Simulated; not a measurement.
# TmSn3, PBE: a self-consistent calculation at fixed positions

Program: an electronic-structure code (development build), plane waves with its own PAW datasets. The cell is a known structure type with other elements put in, then strained and with its atoms displaced. It was generated, and needn't be a real material.

## Input

Lengths are in Å, energies in eV and positions fractional. Keys for the starting density, mixing and convergence are left out.

```yaml
crystal:
  lattice:
    - [4.562717, -0.001462, 0.003259]
    - [-0.001462, 4.565467, -0.001606]
    - [0.003259, -0.001606, 4.568592]
  atoms:
    - { symbol: Tm, position: [0.969198, 0.971599, 0.005719] }
    - { symbol: Sn, position: [0.007789, 0.550618, 0.504618] }
    - { symbol: Sn, position: [0.472048, 0.980297, 0.507559] }
    - { symbol: Sn, position: [0.51919, 0.487056, 0.987763] }
kpoints:
  mp_grid: { grid: [4, 4, 4], shift: [0.0, 0.0, 0.5] }
magnetization:
  spin_polarized: false
scf:
  occupations: { method: fermi_dirac }
  lower_state_search: "off"
hamiltonian:
  pseudopotentials: { kind: paw }
  xc: pbe
basis:
  ecutwfc: 420
```

## Result

- Free energy: -30985.3506 eV per cell, -7746.3377 eV per atom (its zero depends on the PAW datasets)
- Energy extrapolated to zero smearing: -30985.1924 eV per cell
- Valence electrons: 65
- k-points at the start of the run: 32
- Spin: not polarised

Electrons near each atom are the smooth valence density's integral over a sphere (radii in Å: Tm 1.40, Sn 1.40). The spheres may overlap, only waves up to 11 Å⁻¹ are summed, and the values aren't ionic charges.

| Atom | Electrons |
|---|---|
| Tm 1 | 20.98 |
| Sn 2 | 12.33 |
| Sn 3 | 12.33 |
| Sn 4 | 12.29 |

Long-wave Fourier components of the smooth valence density, as its integral over the cell times exp(-iG·r), in electrons:

| h k l | d, Å | Re | Im |
|---|---|---|---|
| 0 0 1 | 4.569 | 8.27 | 0.96 |
| 0 1 0 | 4.566 | 8.48 | 7.22 |
| 1 0 0 | 4.563 | 8.16 | 2.57 |
| 1 0 1 | 3.231 | 7.49 | 4.75 |
| 0 1 -1 | 3.231 | 7.12 | -0.46 |
| 1 -1 0 | 3.228 | 7.86 | -4.26 |
| 0 1 1 | 3.228 | 7.18 | -2.60 |
| 1 1 0 | 3.226 | 7.53 | 6.23 |
| 1 0 -1 | 3.226 | 7.25 | 7.53 |
| 1 -1 1 | 2.638 | 35.9 | 0.54 |
| 1 1 1 | 2.636 | 34.5 | 4.10 |
| 1 1 -1 | 2.635 | 34.1 | 5.01 |
| 1 -1 -1 | 2.635 | 35.5 | 1.58 |
| 0 0 2 | 2.284 | 31.4 | -0.92 |

This state isn't known to be the ground state.
